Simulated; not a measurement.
# F6FeNb, PBE +U: a self-consistent calculation at fixed positions

Program: an electronic-structure code (development build), plane waves with its own PAW datasets. The cell is strained, with displaced atoms. It was generated, and needn't be a real material.

## Input

Lengths are in Å, energies in eV and positions fractional. Keys for the starting density, mixing and convergence are left out.

```yaml
crystal:
  lattice:
    - [2.693976, 4.713842, 0.101083]
    - [-2.593451, 4.655803, 0.008404]
    - [0.047504, -3.067959, 4.738984]
  atoms:
    - { symbol: F, position: [0.362215, 0.177999, 0.290524] }
    - { symbol: F, position: [0.733514, 0.3502, 0.261221] }
    - { symbol: F, position: [0.17409, 0.742361, 0.273131] }
    - { symbol: F, position: [0.651602, 0.817982, 0.737601] }
    - { symbol: F, position: [0.263231, 0.6518, 0.751457] }
    - { symbol: F, position: [0.82934, 0.24968, 0.730285] }
    - { symbol: Fe, position: [0.013245, 0.005932, 0.010256] }
    - { symbol: Nb, position: [0.50524, 0.493696, 0.494277] }
kpoints:
  mp_grid: { grid: [4, 4, 4], shift: [0.5, 0.0, 0.5] }
magnetization:
  spin_polarized: true
scf:
  occupations: { method: fermi_dirac, width: 0.0528 }
hamiltonian:
  pseudopotentials: { kind: paw }
  xc: pbe
  hubbard:
    projectors: all-electron-ortho-atomic
    sites:
      - { species: Fe, l: d, u_eff: 2.44 }
      - { species: Nb, l: d, u_eff: 3.97 }
    double_counting: amf
basis:
  ecutwfc: 420
```

## Result

- Free energy: -13888.0092 eV per cell, -1736.0012 eV per atom (its zero depends on the PAW datasets)
- Energy extrapolated to zero smearing: -13888.0092 eV per cell
- Valence electrons: 71
- k-points at the start of the run: 32
- Spin: collinear
- Total spin moment of the cell: about 1.0 μB

Electrons near each atom are the smooth valence density's integral over a sphere (radii in Å: F 0.96, Fe 1.40, Nb 1.40). The spheres may overlap, only waves up to 11 Å⁻¹ are summed, and the values aren't ionic charges. The spin moments are the program's own, from other spheres that don't overlap.

| Atom | Electrons | Spin moment, μB |
|---|---|---|
| F 1 | 6.79 | 0.01 |
| F 2 | 6.82 | 0.04 |
| F 3 | 6.77 | 0.03 |
| F 4 | 6.75 | 0.01 |
| F 5 | 6.76 | 0.03 |
| F 6 | 6.77 | 0.03 |
| Fe 7 | 15.18 | 0.07 |
| Nb 8 | 12.54 | 0.36 |

Long-wave Fourier components of the smooth valence density, as its integral over the cell times exp(-iG·r), in electrons:

| h k l | d, Å | Re | Im |
|---|---|---|---|
| 0 0 1 | 4.772 | -0.19 | -0.90 |
| 1 0 0 | 4.472 | 1.12 | -0.55 |
| 1 1 -1 | 4.421 | 1.91 | -0.46 |
| 0 1 0 | 4.323 | 1.89 | -0.69 |
| 1 1 0 | 3.960 | 30.4 | -0.90 |
| 0 1 -1 | 3.879 | 28.8 | 1.30 |
| 1 0 -1 | 3.825 | 29.1 | -0.92 |
| 1 0 1 | 2.893 | 10.9 | -0.77 |
| 1 1 -2 | 2.813 | 10.6 | 0.14 |
| 0 1 1 | 2.791 | 8.98 | 0.68 |
| 2 1 -1 | 2.713 | 3.66 | -2.44 |
| 1 2 -1 | 2.663 | 3.30 | -1.82 |
| 1 -1 0 | 2.642 | 4.05 | -0.96 |
| 1 1 1 | 2.468 | 6.48 | -2.35 |

This state isn't known to be the ground state.
